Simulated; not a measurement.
# Se2TbRb, LDA with spin-orbit coupling: a self-consistent calculation at fixed positions

Program: an electronic-structure code (development build), plane waves with its own PAW datasets. The cell is a crystal's, with a point defect. It was generated, and needn't be a real material.

## Input

Lengths are in Å, energies in eV and positions fractional. Keys for the starting density, mixing and convergence are left out.

```yaml
crystal:
  lattice:
    - [4.418904, 0.003928, -0.01192]
    - [-2.20605, 3.84703, 0.03666]
    - [-2.229912, 1.345256, 8.028686]
  atoms:
    - { symbol: Se, position: [0.207895, 0.843153, 0.685128] }
    - { symbol: Se, position: [0.713681, 0.179704, 0.314662] }
    - { symbol: Tb, position: [0.443551, 0.496797, 0.52019], spin: 6, spin_axis: [-0.26419, 0.15938, 0.95121] }
    - { symbol: Rb, position: [0.002054, 0.07304, 0.024] }
kpoints:
  mp_grid: { grid: [5, 5, 3], shift: [0.5, 0.0, 0.0] }
magnetization:
  noncollinear: true
  spin_orbit: true
scf:
  occupations: { method: fermi_dirac }
hamiltonian:
  pseudopotentials: { kind: paw_fr }
  xc: lda
basis:
  ecutwfc: 420
```

## Result

- Free energy: -23688.8130 eV per cell, -5922.2033 eV per atom (its zero depends on the PAW datasets)
- Energy extrapolated to zero smearing: -23688.7092 eV per cell
- Valence electrons: 60
- k-points at the start of the run: 75
- Spin: spinor wavefunctions
- Total spin moment of the cell: about (-0.1, -5.3, 2.6) μB

Electrons near each atom are the smooth valence density's integral over a sphere (radii in Å: Se 1.40, Tb 1.40, Rb 1.40). The spheres may overlap, only waves up to 11 Å⁻¹ are summed, and the values aren't ionic charges. The spin moments are the program's own, under a smooth weight round each atom that overlaps its neighbours', so an atom can show some of a neighbour's spin and they needn't add up to the total.

| Atom | Electrons | Spin moment (x, y, z), μB |
|---|---|---|
| Se 1 | 15.11 | 0.00, -0.03, 0.01 |
| Se 2 | 15.03 | 0.00, -0.03, 0.01 |
| Tb 3 | 16.68 | -0.14, -5.01, 2.40 |
| Rb 4 | 7.44 | 0.00, 0.00, 0.00 |

Long-wave Fourier components of the smooth valence density, as the integral over the cell of the density times exp(-iG·r), in electrons:

| h k l | d, Å | Re | Im |
|---|---|---|---|
| 0 0 1 | 8.012 | -21.5 | 0.97 |
| 0 0 2 | 4.006 | 1.02 | -5.13 |
| 0 1 0 | 3.791 | 3.74 | -3.54 |
| 1 0 0 | 3.789 | -6.75 | -4.61 |
| 1 -1 -1 | 3.789 | -10.5 | -3.92 |
| 0 1 1 | 3.682 | -7.10 | -2.63 |
| 1 0 -1 | 3.650 | -5.29 | 1.27 |
| 1 -1 0 | 3.635 | -3.05 | -0.08 |
| 1 -1 -2 | 3.248 | 34.5 | 16.8 |
| 1 0 1 | 3.238 | 36.7 | 7.14 |
| 0 1 -1 | 3.217 | 30.0 | -0.64 |
| 0 1 2 | 3.028 | -1.75 | -0.69 |
| 1 0 -2 | 2.993 | 9.66 | -1.64 |
| 1 -1 1 | 2.977 | 9.37 | 4.34 |

This state isn't known to be the ground state. An open f shell has many self-consistent states, and a run often ends in a higher one.
